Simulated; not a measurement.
# K4O8Co2Si2, r2SCAN: a self-consistent calculation at fixed positions

Program: an electronic-structure code (development build), plane waves with its own PAW datasets. The cell is a known structure type with other elements put in, at an estimated volume. It was generated, and needn't be a real material.

## Input

Lengths are in Å, energies in eV and positions fractional. Keys for the starting density, mixing and convergence are left out.

```yaml
crystal:
  lattice:
    - [5.50699416, 0.0, 0.0]
    - [2.75349758, -5.8771206, 0.0]
    - [0.0, 0.0, -7.71168288]
  atoms:
    - { symbol: K, position: [0.0739, 0.8522, 0.7698] }
    - { symbol: K, position: [0.9261, 0.1478, 0.2698] }
    - { symbol: K, position: [0.5915, 0.817, 0.4201] }
    - { symbol: K, position: [0.4085, 0.183, 0.9201] }
    - { symbol: O, position: [0.646, 0.708, 0.79] }
    - { symbol: O, position: [0.354, 0.292, 0.29] }
    - { symbol: Co, position: [0.7935, 0.413, 0.6921] }
    - { symbol: Co, position: [0.2065, 0.587, 0.1921] }
    - { symbol: Si, position: [0.6977, 0.6046, 0.9795] }
    - { symbol: Si, position: [0.3023, 0.3954, 0.4795] }
    - { symbol: O, position: [0.4335, 0.683, 0.08] }
    - { symbol: O, position: [0.5665, 0.317, 0.58] }
    - { symbol: O, position: [0.8835, 0.683, 0.08] }
    - { symbol: O, position: [0.1165, 0.317, 0.58] }
    - { symbol: O, position: [0.827, 0.346, 0.942] }
    - { symbol: O, position: [0.173, 0.654, 0.442] }
kpoints:
  mp_grid: { grid: [4, 3, 3], shift: [0.5, 0.5, 0.0] }
magnetization:
  spin_polarized: false
scf:
  occupations: { method: fermi_dirac }
  lower_state_search: "off"
hamiltonian:
  pseudopotentials: { kind: paw }
  xc: r2scan
basis:
  ecutwfc: 500
```

## Result

- Free energy: -22267.1031 eV per cell, -1391.6939 eV per atom (its zero depends on the PAW datasets)
- Energy extrapolated to zero smearing: -22266.8320 eV per cell
- Valence electrons: 126
- k-points at the start of the run: 12
- Spin: not polarised

Electrons near each atom are the smooth valence density's integral over a sphere (radii in Å: K 1.40, O 0.95, Co 1.39, Si 1.40). The spheres may overlap, only waves up to 11 Å⁻¹ are summed, and the values aren't ionic charges.

| Atom | Electrons |
|---|---|
| K 1 | 7.81 |
| K 2 | 7.81 |
| K 3 | 7.83 |
| K 4 | 7.83 |
| O 5 | 5.90 |
| O 6 | 5.90 |
| Co 7 | 17.55 |
| Co 8 | 17.55 |
| Si 9 | 9.01 |
| Si 10 | 9.01 |
| O 11 | 5.94 |
| O 12 | 5.94 |
| O 13 | 5.94 |
| O 14 | 5.94 |
| O 15 | 5.91 |
| O 16 | 5.91 |

Long-wave Fourier components of the smooth valence density, as its integral over the cell times exp(-iG·r), in electrons:

| h k l | d, Å | Re | Im |
|---|---|---|---|
| 0 1 0 | 5.877 | -34.6 | 0.00 |
| 1 0 0 | 4.987 | 3.81 | 0.00 |
| 1 1 0 | 4.987 | 3.81 | 0.00 |
| 0 1 1 | 4.674 | 11.7 | 10.3 |
| 0 1 -1 | 4.674 | -11.7 | 10.3 |
| 1 0 1 | 4.188 | -27.4 | 0.33 |
| 1 0 -1 | 4.188 | 27.4 | 0.33 |
| 1 1 1 | 4.188 | 27.4 | -0.33 |
| 1 1 -1 | 4.188 | -27.4 | -0.33 |
| 0 0 2 | 3.856 | -13.0 | -10.1 |
| 0 1 2 | 3.224 | 4.71 | 21.4 |
| 0 1 -2 | 3.224 | 4.71 | -21.4 |
| 1 2 0 | 3.192 | -11.2 | 0.00 |
| 1 -1 0 | 3.192 | -11.2 | 0.00 |

This state isn't known to be the ground state.
